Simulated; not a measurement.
# WF6, PBEsol: a self-consistent calculation at fixed positions

Program: an electronic-structure code (development build), plane waves with its own PAW datasets. The cell is a known structure type with other elements put in, at an estimated volume. It was generated, and needn't be a real material.

## Input

Lengths are in Å, energies in eV and positions fractional. Keys for the starting density, mixing and convergence are left out.

```yaml
crystal:
  lattice:
    - [2.385691, 4.132137, 0.0]
    - [-2.385691, 4.132137, 0.0]
    - [-2.385691, 1.377376, 4.35757]
  atoms:
    - { symbol: W, position: [0.0, 0.0, 0.0] }
    - { symbol: F, position: [0.375, 0.84, 0.24] }
    - { symbol: F, position: [0.785, 0.135, 0.24] }
    - { symbol: F, position: [0.08, 0.545, 0.24] }
    - { symbol: F, position: [0.625, 0.16, 0.76] }
    - { symbol: F, position: [0.215, 0.865, 0.76] }
    - { symbol: F, position: [0.92, 0.455, 0.76] }
kpoints:
  mp_grid: { grid: [5, 5, 4], shift: [0.0, 0.5, 0.5] }
magnetization:
  spin_polarized: false
scf:
  occupations: { method: fermi_dirac }
  lower_state_search: "off"
hamiltonian:
  pseudopotentials: { kind: paw }
  xc: pbesol
basis:
  ecutwfc: 420
```

## Result

- Free energy: -15060.1089 eV per cell, -2151.4441 eV per atom (its zero depends on the PAW datasets)
- Energy extrapolated to zero smearing: -15060.1089 eV per cell
- Valence electrons: 56
- k-points at the start of the run: 50
- Spin: not polarised

Electrons near each atom are the smooth valence density's integral over a sphere (radii in Å: W 1.40, F 0.96). The spheres may overlap, only waves up to 11 Å⁻¹ are summed, and the values aren't ionic charges.

| Atom | Electrons |
|---|---|
| W 1 | 15.56 |
| F 2 | 6.82 |
| F 3 | 6.82 |
| F 4 | 6.82 |
| F 5 | 6.82 |
| F 6 | 6.82 |
| F 7 | 6.82 |

Long-wave Fourier components of the smooth valence density, as its integral over the cell times exp(-iG·r), in electrons:

| h k l | d, Å | Re | Im |
|---|---|---|---|
| 0 0 1 | 4.358 | 11.9 | 0.00 |
| 0 1 1 | 3.940 | 13.6 | 0.00 |
| 1 0 0 | 3.940 | 13.6 | 0.00 |
| 1 1 0 | 3.940 | 13.6 | 0.00 |
| 0 1 0 | 3.493 | 10.9 | 0.00 |
| 1 0 -1 | 3.493 | 10.9 | 0.00 |
| 1 1 1 | 3.493 | 10.9 | 0.00 |
| 0 1 2 | 2.563 | 4.04 | 0.00 |
| 1 0 1 | 2.563 | 4.04 | 0.00 |
| 1 1 -1 | 2.563 | 4.04 | 0.00 |
| 1 -1 -1 | 2.386 | -7.75 | 0.00 |
| 1 2 1 | 2.386 | -7.75 | 0.00 |
| 2 1 0 | 2.386 | -7.75 | 0.00 |
| 1 1 2 | 2.209 | 1.56 | 0.00 |

This state isn't known to be the ground state.
